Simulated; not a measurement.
# Pd12As4, LDA: a self-consistent calculation at fixed positions

Program: an electronic-structure code (development build), plane waves with its own PAW datasets. The cell is a known structure type with other elements put in, at an estimated volume. It was generated, and needn't be a real material.

## Input

Lengths are in Å, energies in eV and positions fractional. Keys for the starting density, mixing and convergence are left out.

```yaml
crystal:
  lattice:
    - [6.056409, 0.0, 0.0]
    - [0.0, 7.551493, 0.0]
    - [0.0, 0.0, 5.239895]
  atoms:
    - { symbol: Pd, position: [0.0264, 0.25, 0.87] }
    - { symbol: Pd, position: [0.4736, 0.75, 0.37] }
    - { symbol: Pd, position: [0.5264, 0.25, 0.63] }
    - { symbol: Pd, position: [0.9736, 0.75, 0.13] }
    - { symbol: As, position: [0.8834, 0.25, 0.455] }
    - { symbol: As, position: [0.6166, 0.75, 0.955] }
    - { symbol: As, position: [0.3834, 0.25, 0.045] }
    - { symbol: As, position: [0.1166, 0.75, 0.545] }
    - { symbol: Pd, position: [0.1763, 0.0636, 0.3373] }
    - { symbol: Pd, position: [0.3237, 0.9364, 0.8373] }
    - { symbol: Pd, position: [0.6763, 0.4364, 0.1627] }
    - { symbol: Pd, position: [0.8237, 0.5636, 0.6627] }
    - { symbol: Pd, position: [0.8237, 0.9364, 0.6627] }
    - { symbol: Pd, position: [0.6763, 0.0636, 0.1627] }
    - { symbol: Pd, position: [0.3237, 0.5636, 0.8373] }
    - { symbol: Pd, position: [0.1763, 0.4364, 0.3373] }
kpoints:
  mp_grid: { grid: [3, 3, 4], shift: [0.5, 0.0, 0.0] }
magnetization:
  spin_polarized: false
scf:
  occupations: { method: gaussian, width: 0.1005 }
  lower_state_search: "off"
hamiltonian:
  pseudopotentials: { kind: paw }
  xc: lda
basis:
  ecutwfc: 420
```

## Result

- Free energy: -101234.6203 eV per cell, -6327.1638 eV per atom (its zero depends on the PAW datasets)
- Energy extrapolated to zero smearing: -101234.6071 eV per cell
- Valence electrons: 276
- k-points at the start of the run: 12
- Spin: not polarised

Electrons near each atom are the smooth valence density's integral over a sphere (radii in Å: Pd 1.40, As 1.40). The spheres may overlap, only waves up to 11 Å⁻¹ are summed, and the values aren't ionic charges.

| Atom | Electrons |
|---|---|
| Pd 1 | 17.45 |
| Pd 2 | 17.45 |
| Pd 3 | 17.45 |
| Pd 4 | 17.45 |
| As 5 | 14.91 |
| As 6 | 14.91 |
| As 7 | 14.91 |
| As 8 | 14.91 |
| Pd 9 | 17.49 |
| Pd 10 | 17.49 |
| Pd 11 | 17.49 |
| Pd 12 | 17.49 |
| Pd 13 | 17.49 |
| Pd 14 | 17.49 |
| Pd 15 | 17.49 |
| Pd 16 | 17.49 |

Long-wave Fourier components of the smooth valence density, as the integral over the cell of the density times exp(-iG·r), in electrons:

| h k l | d, Å | Re | Im |
|---|---|---|---|
| 0 1 1 | 4.305 | -9.62 | 0.00 |
| 0 1 -1 | 4.305 | 9.62 | 0.00 |
| 1 0 1 | 3.963 | -21.5 | 0.00 |
| 1 0 -1 | 3.963 | -21.5 | 0.00 |
| 0 2 0 | 3.776 | -24.1 | 0.00 |
| 1 1 1 | 3.509 | -15.1 | 0.00 |
| 1 1 -1 | 3.509 | -15.1 | 0.00 |
| 1 -1 1 | 3.509 | 15.1 | 0.00 |
| 1 -1 -1 | 3.509 | 15.1 | 0.00 |
| 2 0 0 | 3.028 | -7.61 | 0.00 |
| 2 1 0 | 2.811 | -3.87 | 0.00 |
| 2 -1 0 | 2.811 | 3.87 | 0.00 |
| 1 2 1 | 2.733 | -16.0 | 0.00 |
| 1 2 -1 | 2.733 | -16.0 | 0.00 |

This state isn't known to be the ground state.
